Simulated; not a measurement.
# S6P2Tl2, a composed functional: a self-consistent calculation at fixed positions

Program: an electronic-structure code (development build), plane waves with its own PAW datasets. The cell is a known structure type with other elements put in, at an estimated volume, with no exact symmetry. It was generated, and needn't be a real material.

## Input

Lengths are in Å, energies in eV and positions fractional. Keys for the starting density, mixing and convergence are left out.

```yaml
crystal:
  lattice:
    - [0.03917784, 6.92617268, -0.02316801]
    - [3.89646901, -3.45570125, 4.48165221]
    - [3.92589364, 3.50079058, -4.47307426]
  atoms:
    - { symbol: S, position: [0.507843, 0.310997, 0.298527] }
    - { symbol: S, position: [0.490231, 0.695128, 0.691245] }
    - { symbol: P, position: [0.345066, 0.341167, 0.657567] }
    - { symbol: P, position: [0.656015, 0.662188, 0.333997] }
    - { symbol: Tl, position: [0.00868, 0.733374, 0.723841] }
    - { symbol: Tl, position: [0.004811, 0.257339, 0.253722] }
    - { symbol: S, position: [0.467002, 0.220624, 0.769608] }
    - { symbol: S, position: [0.985384, 0.235665, 0.780864] }
    - { symbol: S, position: [0.532724, 0.775744, 0.225283] }
    - { symbol: S, position: [0.014921, 0.779896, 0.219898] }
kpoints:
  mp_grid: { grid: [4, 3, 3], shift: [0.0, 0.0, 0.0] }
magnetization:
  spin_polarized: false
scf:
  occupations: { method: cold, width: 0.0893 }
  lower_state_search: "off"
hamiltonian:
  pseudopotentials: { kind: paw }
  xc: { exchange: { rpbe: 0.14, b88: 0.86 }, correlation: lyp }
basis:
  ecutwfc: 420
```

## Result

- Free energy: -29898.0059 eV per cell, -2989.8006 eV per atom (its zero depends on the PAW datasets)
- Energy extrapolated to zero smearing: -29898.0059 eV per cell
- Valence electrons: 72
- k-points at the start of the run: 19
- Spin: not polarised

Electrons near each atom are the smooth valence density's integral over a sphere (radii in Å: S 1.32, P 1.39, Tl 1.40). The spheres may overlap, only waves up to 11 Å⁻¹ are summed, and the values aren't ionic charges.

| Atom | Electrons |
|---|---|
| S 1 | 5.59 |
| S 2 | 5.58 |
| P 3 | 5.74 |
| P 4 | 5.89 |
| Tl 5 | 11.14 |
| Tl 6 | 11.14 |
| S 7 | 5.50 |
| S 8 | 5.47 |
| S 9 | 5.56 |
| S 10 | 5.49 |

Long-wave Fourier components of the smooth valence density, as the integral over the cell of the density times exp(-iG·r), in electrons:

| h k l | d, Å | Re | Im |
|---|---|---|---|
| 0 1 0 | 5.891 | -5.97 | 0.02 |
| 0 0 1 | 5.878 | -5.87 | -0.34 |
| 1 -1 1 | 5.491 | 8.30 | -1.04 |
| 1 0 0 | 5.455 | 7.85 | -0.93 |
| 1 0 1 | 5.215 | 10.2 | 0.25 |
| 1 -1 0 | 5.156 | 8.53 | 0.29 |
| 0 1 -1 | 4.466 | 8.55 | -0.70 |
| 0 1 1 | 3.911 | -2.58 | -1.86 |
| 2 -1 1 | 3.463 | 13.1 | -0.48 |
| 1 -1 2 | 3.398 | -2.47 | -0.10 |
| 1 -2 1 | 3.387 | -1.59 | -0.10 |
| 1 1 0 | 3.386 | -1.05 | -0.09 |
| 1 0 -1 | 3.365 | -2.00 | 0.21 |
| 1 0 2 | 3.197 | -11.7 | -1.01 |

This state isn't known to be the ground state.
